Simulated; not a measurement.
# S4Cu2Sc2, PBEsol: a self-consistent calculation at fixed positions

Program: an electronic-structure code (development build), plane waves with its own PAW datasets. The cell is a slab in vacuum. It was generated, and needn't be a real material.

## Input

Lengths are in Å, energies in eV and positions fractional. Keys for the starting density, mixing and convergence are left out.

```yaml
crystal:
  lattice:
    - [6.183112, 0.0, 0.0]
    - [-0.037423, -3.692122, 0.0]
    - [0.0, 0.0, 22.50505658]
  atoms:
    - { symbol: S, position: [0.75805, 0.59862, 0.42315615] }
    - { symbol: S, position: [0.72835, 0.126619, 0.57530749] }
    - { symbol: S, position: [0.228641, 0.09493, 0.47438937] }
    - { symbol: S, position: [0.218435, 0.650564, 0.6205578] }
    - { symbol: Cu, position: [0.380941, 0.620428, 0.42543918] }
    - { symbol: Cu, position: [0.373328, 0.12039, 0.5760167] }
    - { symbol: Sc, position: [0.00299, 0.096642, 0.3794422] }
    - { symbol: Sc, position: [0.983204, 0.615679, 0.52766337] }
kpoints:
  mp_grid: { grid: [3, 5, 1], shift: [0.5, 0.0, 0.0] }
magnetization:
  spin_polarized: false
scf:
  occupations: { method: fermi_dirac }
hamiltonian:
  pseudopotentials: { kind: paw }
  xc: pbesol
basis:
  ecutwfc: 420
```

## Result

- Free energy: -20945.1408 eV per cell, -2618.1426 eV per atom (its zero depends on the PAW datasets)
- Energy extrapolated to zero smearing: -20945.0406 eV per cell
- Valence electrons: 84
- k-points at the start of the run: 8
- Spin: not polarised

Electrons near each atom are the smooth valence density's integral over a sphere (radii in Å: S 1.32, Cu 1.40, Sc 1.40). The spheres may overlap, only waves up to 11 Å⁻¹ are summed, and the values aren't ionic charges.

| Atom | Electrons |
|---|---|
| S 1 | 5.33 |
| S 2 | 5.26 |
| S 3 | 5.46 |
| S 4 | 5.23 |
| Cu 5 | 18.49 |
| Cu 6 | 18.72 |
| Sc 7 | 9.44 |
| Sc 8 | 9.51 |

Long-wave Fourier components of the smooth valence density, as its integral over the cell times exp(-iG·r), in electrons:

| h k l | d, Å | Re | Im |
|---|---|---|---|
| 0 0 1 | 22.505 | -72.9 | -2.21 |
| 0 0 2 | 11.252 | 44.4 | 2.77 |
| 0 0 3 | 7.502 | -10.3 | -1.10 |
| 1 0 0 | 6.183 | -5.69 | -23.6 |
| 1 0 1 | 5.962 | 8.39 | 16.2 |
| 1 0 -1 | 5.962 | 3.23 | 24.7 |
| 0 0 4 | 5.626 | -17.3 | -2.09 |
| 1 0 2 | 5.419 | -8.40 | -6.98 |
| 1 0 -2 | 5.419 | -1.95 | -17.8 |
| 1 0 3 | 4.771 | 3.15 | 0.25 |
| 1 0 -3 | 4.771 | 0.48 | 4.75 |
| 0 0 5 | 4.501 | 31.8 | 5.26 |
| 1 0 4 | 4.161 | 7.27 | 2.39 |
| 1 0 -4 | 4.161 | 3.19 | 9.73 |

This state isn't known to be the ground state.
